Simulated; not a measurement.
# Hg8I4O4, r2SCAN: a self-consistent calculation at fixed positions

Program: an electronic-structure code (development build), plane waves with its own PAW datasets. The cell is strained, with displaced atoms. It was generated, and needn't be a real material.

## Input

Lengths are in Å, energies in eV and positions fractional. Keys for the starting density, mixing and convergence are left out.

```yaml
crystal:
  lattice:
    - [0.037735, 6.828138, 0.001239]
    - [8.705187, -3.366494, 0.037899]
    - [1.307978, 0.006125, -6.377779]
  atoms:
    - { symbol: Hg, position: [0.750983, 0.851958, 0.765336] }
    - { symbol: Hg, position: [0.917585, 0.141589, 0.726306] }
    - { symbol: Hg, position: [0.246972, 0.139806, 0.218437] }
    - { symbol: Hg, position: [0.062601, 0.825588, 0.289141] }
    - { symbol: Hg, position: [0.325164, 0.489609, 0.783506] }
    - { symbol: Hg, position: [0.877927, 0.532874, 0.688003] }
    - { symbol: Hg, position: [0.671058, 0.507731, 0.186954] }
    - { symbol: Hg, position: [0.135471, 0.483372, 0.284353] }
    - { symbol: I, position: [0.452158, 0.209282, 0.687855] }
    - { symbol: I, position: [0.225547, 0.771703, 0.827836] }
    - { symbol: I, position: [0.551465, 0.775128, 0.333383] }
    - { symbol: I, position: [0.773548, 0.216961, 0.202953] }
    - { symbol: O, position: [0.675413, 0.610136, 0.857878] }
    - { symbol: O, position: [0.067517, 0.397708, 0.674932] }
    - { symbol: O, position: [0.342651, 0.373415, 0.163822] }
    - { symbol: O, position: [0.968711, 0.601422, 0.321141] }
kpoints:
  mp_grid: { grid: [3, 2, 3], shift: [0.0, 0.5, 0.5] }
magnetization:
  spin_polarized: false
scf:
  occupations: { method: fermi_dirac }
  lower_state_search: "off"
hamiltonian:
  pseudopotentials: { kind: paw }
  xc: r2scan
basis:
  ecutwfc: 500
```

## Result

- Free energy: -143001.6076 eV per cell, -8937.6005 eV per atom (its zero depends on the PAW datasets)
- Energy extrapolated to zero smearing: -143001.6073 eV per cell
- Valence electrons: 252
- k-points at the start of the run: 9
- Spin: not polarised

Electrons near each atom are the smooth valence density's integral over a sphere (radii in Å: Hg 1.40, I 1.40, O 0.95). The spheres may overlap, only waves up to 11 Å⁻¹ are summed, and the values aren't ionic charges.

| Atom | Electrons |
|---|---|
| Hg 1 | 18.66 |
| Hg 2 | 18.59 |
| Hg 3 | 18.66 |
| Hg 4 | 18.77 |
| Hg 5 | 18.80 |
| Hg 6 | 18.61 |
| Hg 7 | 18.62 |
| Hg 8 | 18.81 |
| I 9 | 15.08 |
| I 10 | 15.12 |
| I 11 | 15.09 |
| I 12 | 15.11 |
| O 13 | 5.64 |
| O 14 | 5.76 |
| O 15 | 5.65 |
| O 16 | 5.85 |

Long-wave Fourier components of the smooth valence density, as the integral over the cell of the density times exp(-iG·r), in electrons:

| h k l | d, Å | Re | Im |
|---|---|---|---|
| 0 1 0 | 8.553 | -36.5 | 4.24 |
| 0 0 1 | 6.383 | -2.07 | -0.08 |
| 1 0 0 | 6.365 | 21.2 | 0.15 |
| 1 -1 0 | 6.318 | 9.65 | -0.55 |
| 0 1 1 | 5.679 | -4.92 | 0.26 |
| 0 1 -1 | 4.693 | 0.78 | -5.58 |
| 1 0 1 | 4.681 | -25.3 | -3.44 |
| 1 -1 -1 | 4.663 | 36.1 | -5.36 |
| 1 1 0 | 4.400 | -8.43 | 7.91 |
| 1 -2 0 | 4.354 | 6.61 | 2.48 |
| 1 0 -1 | 4.352 | 2.35 | -0.98 |
| 1 -1 1 | 4.335 | -14.1 | -0.37 |
| 0 2 0 | 4.277 | -2.80 | -9.31 |
| 0 2 1 | 3.928 | 6.20 | 3.24 |

This state isn't known to be the ground state.
